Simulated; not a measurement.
# Sm2O2I2, r2SCAN: a self-consistent calculation at fixed positions

Program: an electronic-structure code (development build), plane waves with its own PAW datasets. The cell is a known structure type with other elements put in, then strained and with its atoms displaced. It was generated, and needn't be a real material. It carries a charge of -1 e.

## Input

Lengths are in Å, energies in eV and positions fractional. Keys for the starting density, mixing and convergence are left out.

```yaml
crystal:
  lattice:
    - [4.13673, 0.003437, -0.001864]
    - [0.003437, 4.132841, 0.001575]
    - [-0.004104, 0.003469, 9.102024]
  atoms:
    - { symbol: Sm, position: [0.01336, 0.499007, 0.136132] }
    - { symbol: Sm, position: [0.495823, 0.004173, 0.86632] }
    - { symbol: O, position: [0.005792, 0.988517, 0.998211] }
    - { symbol: O, position: [0.492547, 0.503718, 0.984641] }
    - { symbol: I, position: [0.004426, 0.490402, 0.667049] }
    - { symbol: I, position: [0.500211, 0.983154, 0.345624] }
kpoints:
  mp_grid: { grid: [4, 4, 2], shift: [0.5, 0.0, 0.5] }
magnetization:
  spin_polarized: false
scf:
  occupations: { method: fermi_dirac, width: 0.0651 }
hamiltonian:
  pseudopotentials: { kind: paw }
  xc: r2scan
total_charge: -1
basis:
  ecutwfc: 500
```

## Result

- Free energy: -32701.3548 eV per cell, -5450.2258 eV per atom (its zero depends on the PAW datasets)
- Energy extrapolated to zero smearing: -32701.2606 eV per cell
- Valence electrons: 79
- k-points at the start of the run: 16
- Spin: not polarised

Electrons near each atom are the smooth valence density's integral over a sphere (radii in Å: Sm 1.40, O 0.95, I 1.40). The spheres may overlap, only waves up to 11 Å⁻¹ are summed, and the values aren't ionic charges.

| Atom | Electrons |
|---|---|
| Sm 1 | 13.73 |
| Sm 2 | 13.79 |
| O 3 | 5.71 |
| O 4 | 5.71 |
| I 5 | 15.23 |
| I 6 | 15.21 |

Long-wave Fourier components of the smooth valence density, as the integral over the cell of the density times exp(-iG·r), in electrons:

| h k l | d, Å | Re | Im |
|---|---|---|---|
| 0 0 1 | 9.102 | 14.2 | 1.19 |
| 0 0 2 | 4.551 | -3.53 | 2.14 |
| 1 0 0 | 4.137 | -0.01 | -2.01 |
| 0 1 0 | 4.133 | -0.08 | 0.72 |
| 1 0 -1 | 3.767 | 0.82 | -5.28 |
| 1 0 1 | 3.765 | 0.56 | 3.22 |
| 0 1 1 | 3.764 | 1.19 | -5.17 |
| 0 1 -1 | 3.762 | -2.47 | 4.99 |
| 1 0 -2 | 3.062 | -0.93 | 36.9 |
| 0 1 2 | 3.061 | 0.41 | 35.7 |
| 1 0 2 | 3.060 | -2.37 | -37.1 |
| 0 1 -2 | 3.058 | 3.24 | -34.9 |
| 0 0 3 | 3.034 | 14.5 | -0.60 |
| 1 1 0 | 2.926 | -27.7 | -0.43 |

This state isn't known to be the ground state. Spin polarisation was switched off, and a magnetic state may lie much lower.
